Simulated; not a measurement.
# Mn4Ge4, r2SCAN: a self-consistent calculation at fixed positions

Program: an electronic-structure code (development build), plane waves with its own PAW datasets. The cell is a known structure type with other elements put in, at an estimated volume. It was generated, and needn't be a real material.

## Input

Lengths are in Å, energies in eV and positions fractional. Keys for the starting density, mixing and convergence are left out.

```yaml
crystal:
  lattice:
    - [4.64722, 0.0, 0.0]
    - [0.0, 4.64722, 0.0]
    - [0.0, 0.0, 4.64722]
  atoms:
    - { symbol: Mn, position: [0.13688, 0.13688, 0.13688] }
    - { symbol: Mn, position: [0.36312, 0.86312, 0.63688] }
    - { symbol: Mn, position: [0.63688, 0.36312, 0.86312] }
    - { symbol: Mn, position: [0.86312, 0.63688, 0.36312] }
    - { symbol: Ge, position: [0.84555, 0.84555, 0.84555] }
    - { symbol: Ge, position: [0.65445, 0.15445, 0.34555] }
    - { symbol: Ge, position: [0.34555, 0.65445, 0.15445] }
    - { symbol: Ge, position: [0.15445, 0.34555, 0.65445] }
kpoints:
  mp_grid: { grid: [4, 4, 4], shift: [0.5, 0.5, 0.5] }
magnetization:
  spin_polarized: false
scf:
  occupations: { method: fermi_dirac, width: 0.0404 }
  lower_state_search: "off"
hamiltonian:
  pseudopotentials: { kind: paw }
  xc: r2scan
basis:
  ecutwfc: 500
```

## Result

- Free energy: -32825.7612 eV per cell, -4103.2202 eV per atom (its zero depends on the PAW datasets)
- Energy extrapolated to zero smearing: -32825.7312 eV per cell
- Valence electrons: 116
- k-points at the start of the run: 4
- Spin: not polarised

Electrons near each atom are the smooth valence density's integral over a sphere (radii in Å: Mn 1.40, Ge 1.40). The spheres may overlap, only waves up to 11 Å⁻¹ are summed, and the values aren't ionic charges.

| Atom | Electrons |
|---|---|
| Mn 1 | 15.02 |
| Mn 2 | 15.02 |
| Mn 3 | 15.02 |
| Mn 4 | 15.02 |
| Ge 5 | 13.45 |
| Ge 6 | 13.45 |
| Ge 7 | 13.45 |
| Ge 8 | 13.45 |

Long-wave Fourier components of the smooth valence density, as its integral over the cell times exp(-iG·r), in electrons:

| h k l | d, Å | Re | Im |
|---|---|---|---|
| 0 1 1 | 3.286 | 0.00 | -2.90 |
| 0 1 -1 | 3.286 | 0.00 | -2.90 |
| 1 0 1 | 3.286 | 0.00 | -2.90 |
| 1 0 -1 | 3.286 | 0.00 | 2.90 |
| 1 1 0 | 3.286 | 0.00 | -2.90 |
| 1 -1 0 | 3.286 | 0.00 | -2.90 |
| 1 1 1 | 2.683 | 17.3 | -3.48 |
| 1 1 -1 | 2.683 | 17.3 | 3.48 |
| 1 -1 1 | 2.683 | 17.3 | 3.48 |
| 1 -1 -1 | 2.683 | 17.3 | -3.48 |
| 0 0 2 | 2.324 | -16.9 | 0.00 |
| 0 2 0 | 2.324 | -16.9 | 0.00 |
| 2 0 0 | 2.324 | -16.9 | 0.00 |
| 0 1 2 | 2.078 | 0.00 | -4.10 |

This state isn't known to be the ground state.
